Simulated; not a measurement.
# Te2O4Ho4, PBE +U: a self-consistent calculation at fixed positions

Program: an electronic-structure code (development build), plane waves with its own PAW datasets. The cell is a known structure type with other elements put in, at an estimated volume. It was generated, and needn't be a real material.

## Input

Lengths are in Å, energies in eV and positions fractional. Keys for the starting density, mixing and convergence are left out.

```yaml
crystal:
  lattice:
    - [2.011908, 6.035724, -6.390325]
    - [4.023816, 0.0, 0.0]
    - [-2.011908, 2.011908, 6.390325]
  atoms:
    - { symbol: Te, position: [0.0, 0.0, 0.0] }
    - { symbol: Te, position: [0.5, 0.0, 0.5] }
    - { symbol: O, position: [0.375, 0.75, 0.875] }
    - { symbol: O, position: [0.875, 0.75, 0.375] }
    - { symbol: O, position: [0.125, 0.25, 0.625] }
    - { symbol: O, position: [0.625, 0.25, 0.125] }
    - { symbol: Ho, position: [0.329125, 0.34175, 0.012625], spin: 4.0 }
    - { symbol: Ho, position: [0.829125, 0.34175, 0.512625], spin: 4.0 }
    - { symbol: Ho, position: [0.170875, 0.65825, 0.487375], spin: 4.0 }
    - { symbol: Ho, position: [0.670875, 0.65825, 0.987375], spin: 4.0 }
kpoints:
  mp_grid: { grid: [3, 5, 3], shift: [0.5, 0.0, 0.5] }
magnetization:
  spin_polarized: true
scf:
  occupations: { method: fermi_dirac }
  lower_state_search: full
hamiltonian:
  pseudopotentials: { kind: paw }
  xc: pbe
  hubbard:
    projectors: all-electron-ortho-atomic
    sites:
      - { species: Ho, l: f, u_eff: 3.35 }
      - { species: O, l: p, u_eff: 0.0 }
    v: [{ species: [Ho, O], l: [f, p], v: 1.03, r_cut: 2.794 }]
basis:
  ecutwfc: 420
```

## Result

- Free energy: -61523.1987 eV per cell, -6152.3199 eV per atom (its zero depends on the PAW datasets)
- Energy extrapolated to zero smearing: -61523.1803 eV per cell
- Valence electrons: 140
- k-points at the start of the run: 23 (the crystal's symmetry wasn't imposed)
- Spin: collinear
- Total spin moment of the cell: about 0.0 μB

Electrons near each atom are the smooth valence density's integral over a sphere (radii in Å: Te 1.40, O 0.95, Ho 1.40). The spheres may overlap, only waves up to 11 Å⁻¹ are summed, and the values aren't ionic charges. The spin moments are the program's own, from other spheres that don't overlap.

| Atom | Electrons | Spin moment, μB |
|---|---|---|
| Te 1 | 14.17 | 0.00 |
| Te 2 | 14.17 | 0.00 |
| O 3 | 5.67 | 0.01 |
| O 4 | 5.67 | -0.01 |
| O 5 | 5.67 | 0.01 |
| O 6 | 5.67 | -0.01 |
| Ho 7 | 18.72 | 3.89 |
| Ho 8 | 18.72 | -3.89 |
| Ho 9 | 18.72 | 3.89 |
| Ho 10 | 18.72 | -3.89 |

Long-wave Fourier components of the smooth valence density, as its integral over the cell times exp(-iG·r), in electrons:

| h k l | d, Å | Re | Im |
|---|---|---|---|
| 1 0 -1 | 6.390 | -24.9 | 0.00 |
| 0 1 0 | 3.838 | -10.8 | 0.00 |
| 1 0 1 | 3.838 | -10.8 | 0.00 |
| 1 1 -1 | 3.838 | -10.8 | 0.00 |
| 2 0 0 | 3.838 | -10.8 | 0.00 |
| 2 0 -2 | 3.195 | 1.38 | 0.00 |
| 0 0 2 | 2.925 | 70.5 | 0.00 |
| 1 -1 -1 | 2.925 | 70.5 | 0.00 |
| 2 1 -2 | 2.925 | 70.5 | 0.00 |
| 3 0 -1 | 2.925 | 70.5 | 0.00 |
| 1 -1 1 | 2.845 | 51.9 | 0.00 |
| 2 1 0 | 2.845 | 51.9 | 0.00 |
| 0 1 -2 | 2.599 | 13.0 | 0.00 |
| 1 1 1 | 2.599 | 13.0 | 0.00 |

This state isn't known to be the ground state. An open f shell has many self-consistent states, and a run often ends in a higher one.
